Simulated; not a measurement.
# Ge2Ru2Lu2, r2SCAN0: a self-consistent calculation at fixed positions

Program: an electronic-structure code (development build), plane waves with its own PAW datasets. The cell is a known structure type with other elements put in, at an estimated volume. It was generated, and needn't be a real material.

## Input

Lengths are in Å, energies in eV and positions fractional. Keys for the starting density, mixing and convergence are left out.

```yaml
crystal:
  lattice:
    - [2.101473, 3.639854, 0.0]
    - [-2.101473, 3.639854, 0.0]
    - [0.0, 0.0, 7.164345]
  atoms:
    - { symbol: Ge, position: [0.3333, 0.3334, 0.75] }
    - { symbol: Ge, position: [0.6666, 0.6667, 0.25] }
    - { symbol: Ru, position: [0.3333, 0.3334, 0.25] }
    - { symbol: Ru, position: [0.6666, 0.6667, 0.75] }
    - { symbol: Lu, position: [0.0, 0.0, 0.0] }
    - { symbol: Lu, position: [0.0, 0.0, 0.5] }
kpoints:
  mp_grid: { grid: [3, 3, 2], shift: [0, 0, 0] }
magnetization:
  spin_polarized: false
scf:
  occupations: { method: gaussian, width: 0.0124 }
hamiltonian:
  pseudopotentials: { kind: paw }
  xc: r2scan0
basis:
  ecutwfc: 500
```

## Result

The hybrid ran on the mesh above. Its free energy and density were then corrected to a 5×5×3 mesh, by adding the change that an r2SCAN run showed between the two meshes.

- Free energy: -49863.6909 eV per cell, -8310.6151 eV per atom (its zero depends on the PAW datasets)
- Valence electrons: 110
- k-points at the start of the run: 8
- Spin: not polarised

Electrons near each atom are the smooth valence density's integral over a sphere (radii in Å: Ge 1.40, Ru 1.40, Lu 1.40). The spheres may overlap, only waves up to 11 Å⁻¹ are summed, and the values aren't ionic charges.

| Atom | Electrons |
|---|---|
| Ge 1 | 13.42 |
| Ge 2 | 13.42 |
| Ru 3 | 15.50 |
| Ru 4 | 15.50 |
| Lu 5 | 22.92 |
| Lu 6 | 22.92 |

Long-wave Fourier components of the smooth valence density, as its integral over the cell times exp(-iG·r), in electrons:

| h k l | d, Å | Re | Im |
|---|---|---|---|
| 0 1 0 | 3.640 | 15.9 | 0.01 |
| 1 0 0 | 3.640 | 15.9 | -0.01 |
| 1 1 0 | 3.640 | 15.9 | 0.00 |
| 0 0 2 | 3.582 | -6.10 | 0.00 |
| 0 1 1 | 3.245 | -0.59 | 0.00 |
| 0 1 -1 | 3.245 | 0.59 | 0.00 |
| 1 0 1 | 3.245 | -0.59 | 0.00 |
| 1 0 -1 | 3.245 | 0.59 | 0.00 |
| 1 1 1 | 3.245 | 0.58 | 0.00 |
| 1 1 -1 | 3.245 | -0.58 | 0.00 |
| 0 1 2 | 2.553 | 47.8 | -0.01 |
| 0 1 -2 | 2.553 | 47.8 | -0.01 |
| 1 0 2 | 2.553 | 47.8 | 0.01 |
| 1 0 -2 | 2.553 | 47.8 | 0.01 |

This state isn't known to be the ground state.
